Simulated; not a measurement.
# Br6Cs2Ru2, r2SCAN: a self-consistent calculation at fixed positions

Program: an electronic-structure code (development build), plane waves with its own PAW datasets. The cell is a known structure type with other elements put in, at an estimated volume. It was generated, and needn't be a real material.

## Input

Lengths are in Å, energies in eV and positions fractional. Keys for the starting density, mixing and convergence are left out.

```yaml
crystal:
  lattice:
    - [0.0, 7.4657207, 0.0]
    - [7.4657207, 0.0, 0.0]
    - [3.73285985, 3.73285985, -5.59440649]
  atoms:
    - { symbol: Br, position: [0.2164, 0.2164, 0.0] }
    - { symbol: Br, position: [0.2164, 0.7836, 0.0] }
    - { symbol: Br, position: [0.7836, 0.7836, 0.0] }
    - { symbol: Br, position: [0.7836, 0.2164, 0.0] }
    - { symbol: Cs, position: [0.75, 0.25, 0.5] }
    - { symbol: Cs, position: [0.25, 0.75, 0.5] }
    - { symbol: Ru, position: [0.5, 0.5, 0.0] }
    - { symbol: Ru, position: [0.0, 0.0, 0.0] }
    - { symbol: Br, position: [0.2904, 0.2904, 0.4192] }
    - { symbol: Br, position: [0.7096, 0.7096, 0.5808] }
kpoints:
  mp_grid: { grid: [3, 3, 3], shift: [0.0, 0.0, 0.5] }
magnetization:
  spin_polarized: false
scf:
  occupations: { method: fermi_dirac }
  lower_state_search: "off"
hamiltonian:
  pseudopotentials: { kind: paw }
  xc: r2scan
basis:
  ecutwfc: 500
```

## Result

- Free energy: -39915.4310 eV per cell, -3991.5431 eV per atom (its zero depends on the PAW datasets)
- Energy extrapolated to zero smearing: -39915.1393 eV per cell
- Valence electrons: 92
- k-points at the start of the run: 6
- Spin: not polarised

Electrons near each atom are the smooth valence density's integral over a sphere (radii in Å: Br 1.40, Cs 1.40, Ru 1.40). The spheres may overlap, only waves up to 11 Å⁻¹ are summed, and the values aren't ionic charges.

| Atom | Electrons |
|---|---|
| Br 1 | 6.27 |
| Br 2 | 6.27 |
| Br 3 | 6.27 |
| Br 4 | 6.27 |
| Cs 5 | 6.68 |
| Cs 6 | 6.68 |
| Ru 7 | 14.88 |
| Ru 8 | 15.51 |
| Br 9 | 6.23 |
| Br 10 | 6.23 |

Long-wave Fourier components of the smooth valence density, as its integral over the cell times exp(-iG·r), in electrons:

| h k l | d, Å | Re | Im |
|---|---|---|---|
| 0 1 0 | 6.210 | 1.93 | 0.00 |
| 0 1 1 | 6.210 | 1.93 | 0.00 |
| 1 0 0 | 6.210 | 1.93 | 0.00 |
| 1 0 1 | 6.210 | 1.93 | 0.00 |
| 0 0 1 | 5.594 | 26.8 | 0.00 |
| 1 1 1 | 5.279 | 26.1 | 0.00 |
| 1 -1 0 | 5.279 | 26.1 | 0.00 |
| 1 1 0 | 3.840 | 25.3 | 0.00 |
| 1 1 2 | 3.840 | 25.3 | 0.00 |
| 1 -1 1 | 3.840 | 25.3 | 0.00 |
| 1 -1 -1 | 3.840 | 25.3 | 0.00 |
| 0 2 1 | 3.733 | 24.7 | 0.00 |
| 2 0 1 | 3.733 | 24.7 | 0.00 |
| 0 1 2 | 3.336 | 7.70 | 0.00 |

This state isn't known to be the ground state.
